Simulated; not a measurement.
# O6La2Pt2, PBE: a self-consistent calculation at fixed positions

Program: an electronic-structure code (development build), plane waves with its own PAW datasets. The cell is a known structure type with other elements put in, then strained and with its atoms displaced. It was generated, and needn't be a real material.

## Input

Lengths are in Å, energies in eV and positions fractional. Keys for the starting density, mixing and convergence are left out.

```yaml
crystal:
  lattice:
    - [3.240564, -0.0013, 0.001549]
    - [1.622345, -5.148741, 0.001081]
    - [-0.003643, 0.000455, -7.63698]
  atoms:
    - { symbol: O, position: [0.900249, 0.141003, 0.786502] }
    - { symbol: O, position: [0.105083, 0.83543, 0.244195] }
    - { symbol: La, position: [0.228485, 0.508814, 0.736881] }
    - { symbol: La, position: [0.792864, 0.496809, 0.25427] }
    - { symbol: O, position: [0.651856, 0.705684, 0.976289] }
    - { symbol: O, position: [0.388378, 0.280697, 0.484104] }
    - { symbol: O, position: [0.367765, 0.270019, 0.057546] }
    - { symbol: O, position: [0.677261, 0.726175, 0.536167] }
    - { symbol: Pt, position: [0.985643, 0.99898, 0.996529] }
    - { symbol: Pt, position: [0.994017, 0.999896, 0.45795] }
kpoints:
  mp_grid: { grid: [6, 4, 3], shift: [0.5, 0.5, 0.0] }
magnetization:
  spin_polarized: false
scf:
  occupations: { method: fermi_dirac }
  lower_state_search: "off"
hamiltonian:
  pseudopotentials: { kind: paw }
  xc: pbe
basis:
  ecutwfc: 420
```

## Result

- Free energy: -40950.2386 eV per cell, -4095.0239 eV per atom (its zero depends on the PAW datasets)
- Energy extrapolated to zero smearing: -40950.1019 eV per cell
- Valence electrons: 94
- k-points at the start of the run: 36
- Spin: not polarised

Electrons near each atom are the smooth valence density's integral over a sphere (radii in Å: O 0.95, La 1.40, Pt 1.40). The spheres may overlap, only waves up to 11 Å⁻¹ are summed, and the values aren't ionic charges.

| Atom | Electrons |
|---|---|
| O 1 | 5.81 |
| O 2 | 5.85 |
| La 3 | 8.33 |
| La 4 | 8.41 |
| O 5 | 5.61 |
| O 6 | 5.66 |
| O 7 | 5.62 |
| O 8 | 5.66 |
| Pt 9 | 17.47 |
| Pt 10 | 17.24 |

Long-wave Fourier components of the smooth valence density, as its integral over the cell times exp(-iG·r), in electrons:

| h k l | d, Å | Re | Im |
|---|---|---|---|
| 0 0 1 | 7.637 | 0.81 | -4.55 |
| 0 1 0 | 5.148 | 16.9 | 0.66 |
| 0 1 -1 | 4.269 | -1.99 | 2.19 |
| 0 1 1 | 4.269 | 5.37 | -3.22 |
| 0 0 2 | 3.818 | 21.1 | 5.21 |
| 1 1 0 | 3.092 | 17.4 | 3.34 |
| 1 0 0 | 3.090 | 19.8 | 2.70 |
| 0 1 -2 | 3.067 | 20.1 | -7.90 |
| 0 1 2 | 3.067 | 21.2 | 7.38 |
| 1 1 -1 | 2.867 | 3.73 | 0.43 |
| 1 0 -1 | 2.866 | 1.60 | 3.16 |
| 1 1 1 | 2.865 | -0.33 | -3.21 |
| 1 0 1 | 2.864 | 0.56 | -1.69 |
| 0 2 0 | 2.574 | 6.94 | -1.32 |

This state isn't known to be the ground state.
